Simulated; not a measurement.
# K3Cu2O8, r2SCAN: a self-consistent calculation at fixed positions

Program: an electronic-structure code (development build), plane waves with its own PAW datasets. The cell is a known structure type with other elements put in, at an estimated volume. It was generated, and needn't be a real material.

## Input

Lengths are in Å, energies in eV and positions fractional. Keys for the starting density, mixing and convergence are left out.

```yaml
crystal:
  lattice:
    - [2.89155104, 5.00831035, 0.0]
    - [-2.89155104, 5.00831035, 0.0]
    - [0.0, -3.33887356, 7.00827453]
  atoms:
    - { symbol: K, position: [0.0, 0.0, 0.0] }
    - { symbol: K, position: [0.203, 0.203, 0.609] }
    - { symbol: K, position: [0.797, 0.797, 0.391] }
    - { symbol: Cu, position: [0.405, 0.405, 0.215] }
    - { symbol: Cu, position: [0.595, 0.595, 0.785] }
    - { symbol: O, position: [0.323, 0.323, 0.969] }
    - { symbol: O, position: [0.677, 0.677, 0.031] }
    - { symbol: O, position: [0.733, 0.225, 0.691] }
    - { symbol: O, position: [0.733, 0.733, 0.691] }
    - { symbol: O, position: [0.225, 0.733, 0.691] }
    - { symbol: O, position: [0.267, 0.775, 0.309] }
    - { symbol: O, position: [0.775, 0.267, 0.309] }
    - { symbol: O, position: [0.267, 0.267, 0.309] }
kpoints:
  mp_grid: { grid: [4, 4, 3], shift: [0.5, 0.5, 0.0] }
magnetization:
  spin_polarized: false
scf:
  occupations: { method: cold, width: 0.2182 }
  lower_state_search: "off"
hamiltonian:
  pseudopotentials: { kind: paw }
  xc: r2scan
basis:
  ecutwfc: 500
```

## Result

- Free energy: -22419.0304 eV per cell, -1724.5408 eV per atom (its zero depends on the PAW datasets)
- Energy extrapolated to zero smearing: -22419.0512 eV per cell
- Valence electrons: 113
- k-points at the start of the run: 16
- Spin: not polarised

Electrons near each atom are the smooth valence density's integral over a sphere (radii in Å: K 1.40, Cu 1.40, O 0.95). The spheres may overlap, only waves up to 11 Å⁻¹ are summed, and the values aren't ionic charges.

| Atom | Electrons |
|---|---|
| K 1 | 7.86 |
| K 2 | 7.89 |
| K 3 | 7.89 |
| Cu 4 | 19.87 |
| Cu 5 | 19.87 |
| O 6 | 5.48 |
| O 7 | 5.48 |
| O 8 | 5.42 |
| O 9 | 5.42 |
| O 10 | 5.42 |
| O 11 | 5.42 |
| O 12 | 5.42 |
| O 13 | 5.42 |

Long-wave Fourier components of the smooth valence density, as its integral over the cell times exp(-iG·r), in electrons:

| h k l | d, Å | Re | Im |
|---|---|---|---|
| 0 0 1 | 7.008 | 2.22 | 0.00 |
| 0 1 0 | 4.872 | -22.0 | 0.00 |
| 1 0 0 | 4.872 | -22.0 | 0.00 |
| 1 1 -1 | 4.872 | -22.0 | 0.00 |
| 0 1 -1 | 4.521 | 11.3 | 0.00 |
| 1 1 0 | 4.521 | 11.3 | 0.00 |
| 1 0 -1 | 4.521 | 11.3 | 0.00 |
| 0 1 1 | 3.626 | -23.4 | 0.00 |
| 1 0 1 | 3.626 | -23.4 | 0.00 |
| 1 1 -2 | 3.626 | -23.4 | 0.00 |
| 0 0 2 | 3.504 | -31.7 | 0.00 |
| 0 1 -2 | 3.220 | 32.3 | 0.00 |
| 1 1 1 | 3.220 | 32.3 | 0.00 |
| 1 0 -2 | 3.220 | 32.3 | 0.00 |

This state isn't known to be the ground state.
